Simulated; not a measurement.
# K2PdF4, a composed functional: a self-consistent calculation at fixed positions

Program: an electronic-structure code (development build), plane waves with its own PAW datasets. The cell is a known structure type with other elements put in, at an estimated volume. It was generated, and needn't be a real material.

## Input

Lengths are in Å, energies in eV and positions fractional. Keys for the starting density, mixing and convergence are left out.

```yaml
crystal:
  lattice:
    - [0.0, 4.059302, 0.0]
    - [4.059302, 0.0, 0.0]
    - [2.029651, 2.029651, -6.619505]
  atoms:
    - { symbol: K, position: [0.35377, 0.35377, 0.29246] }
    - { symbol: K, position: [0.64623, 0.64623, 0.70754] }
    - { symbol: Pd, position: [0.0, 0.0, 0.0] }
    - { symbol: F, position: [0.5, 0.0, 0.0] }
    - { symbol: F, position: [0.0, 0.5, 0.0] }
    - { symbol: F, position: [0.15331, 0.15331, 0.69338] }
    - { symbol: F, position: [0.84669, 0.84669, 0.30662] }
kpoints:
  mp_grid: { grid: [3, 3, 2], shift: [0, 0, 0] }
magnetization:
  spin_polarized: false
scf:
  occupations: { method: fermi_dirac }
hamiltonian:
  pseudopotentials: { kind: paw }
  xc:
    exchange: pbe
    correlation: pbe
    exx: { coeff: 0.486, omega: 0.125 }
basis:
  ecutwfc: 420
```

## Result

The hybrid ran on the mesh above. Its free energy and density were then corrected to a 5×5×3 mesh, by adding the change that a PBE run showed between the two meshes.

- Free energy: -13291.2790 eV per cell, -1898.7541 eV per atom (its zero depends on the PAW datasets)
- Valence electrons: 64
- k-points at the start of the run: 8
- Spin: not polarised

Electrons near each atom are the smooth valence density's integral over a sphere (radii in Å: K 1.40, Pd 1.40, F 0.96). The spheres may overlap, only waves up to 11 Å⁻¹ are summed, and the values aren't ionic charges.

| Atom | Electrons |
|---|---|
| K 1 | 7.83 |
| K 2 | 7.83 |
| Pd 3 | 17.64 |
| F 4 | 6.81 |
| F 5 | 6.81 |
| F 6 | 6.79 |
| F 7 | 6.79 |

Long-wave Fourier components of the smooth valence density, as its integral over the cell times exp(-iG·r), in electrons:

| h k l | d, Å | Re | Im |
|---|---|---|---|
| 0 0 1 | 6.620 | 20.9 | 0.00 |
| 0 1 0 | 3.881 | 13.2 | 0.00 |
| 0 1 1 | 3.881 | 13.2 | 0.00 |
| 1 0 0 | 3.881 | 13.2 | 0.00 |
| 1 0 1 | 3.881 | 13.2 | 0.00 |
| 0 0 2 | 3.310 | 5.54 | 0.00 |
| 0 1 2 | 2.988 | 10.0 | 0.00 |
| 0 1 -1 | 2.988 | 10.0 | 0.00 |
| 1 0 2 | 2.988 | 10.0 | 0.00 |
| 1 0 -1 | 2.988 | 10.0 | 0.00 |
| 1 1 1 | 2.870 | 21.1 | 0.00 |
| 1 -1 0 | 2.870 | 21.1 | 0.00 |
| 1 1 0 | 2.633 | -5.82 | 0.00 |
| 1 1 2 | 2.633 | -5.82 | 0.00 |

This state isn't known to be the ground state.
